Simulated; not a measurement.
# Sr2N, CAM-B3LYP: a self-consistent calculation at fixed positions

Program: an electronic-structure code (development build), plane waves with its own PAW datasets. The cell matches entry 1535927 of the Crystallography Open Database, at 0.982 times its volume per atom.

## Input

Lengths are in Å, energies in eV and positions fractional. Keys for the starting density, mixing and convergence are left out.

```yaml
crystal:
  lattice:
    - [1.869902, 3.238764, 0.0]
    - [-1.869902, 3.238764, 0.0]
    - [-1.869902, 1.079585, 6.490799]
  atoms:
    - { symbol: Sr, position: [0.2639, 0.4722, 0.7917] }
    - { symbol: Sr, position: [0.7361, 0.5278, 0.2083] }
    - { symbol: "N", position: [0.0, 0.0, 0.0] }
kpoints:
  mp_grid: { grid: [3, 4, 2], shift: [0, 0, 0] }
magnetization:
  spin_polarized: false
scf:
  occupations: { method: fermi_dirac, width: 0.0111 }
hamiltonian:
  pseudopotentials: { kind: paw }
  xc: cam_b3lyp
basis:
  ecutwfc: 420
```

## Result

The hybrid ran on the mesh above. Its free energy and density were then corrected to a 6×6×3 mesh, by adding the change that a BLYP run showed between the two meshes.

- Free energy: -7505.7491 eV per cell, -2501.9164 eV per atom (its zero depends on the PAW datasets)
- Valence electrons: 25
- k-points at the start of the run: 14
- Spin: not polarised

Electrons near each atom are the smooth valence density's integral over a sphere (radii in Å: Sr 1.40, N 1.02). The spheres may overlap, only waves up to 11 Å⁻¹ are summed, and the values aren't ionic charges.

| Atom | Electrons |
|---|---|
| Sr 1 | 8.15 |
| Sr 2 | 8.15 |
| N 3 | 4.81 |

Long-wave Fourier components of the smooth valence density, as its integral over the cell times exp(-iG·r), in electrons:

| h k l | d, Å | Re | Im |
|---|---|---|---|
| 0 0 1 | 6.491 | 9.15 | 0.00 |
| 0 0 2 | 3.245 | -4.80 | 0.00 |
| 0 1 1 | 3.195 | 3.04 | 0.00 |
| 1 1 0 | 3.195 | 3.04 | 0.00 |
| 1 0 0 | 3.195 | 3.03 | 0.00 |
| 0 1 0 | 3.073 | -5.75 | 0.00 |
| 1 1 1 | 3.073 | -5.75 | 0.00 |
| 1 0 -1 | 3.073 | -5.75 | 0.00 |
| 0 1 2 | 2.696 | 11.0 | 0.00 |
| 1 1 -1 | 2.696 | 11.0 | 0.00 |
| 1 0 1 | 2.696 | 11.0 | 0.00 |
| 0 1 -1 | 2.490 | -0.14 | 0.00 |
| 1 0 -2 | 2.490 | -0.15 | 0.00 |
| 1 1 2 | 2.490 | -0.15 | 0.00 |

This state isn't known to be the ground state.
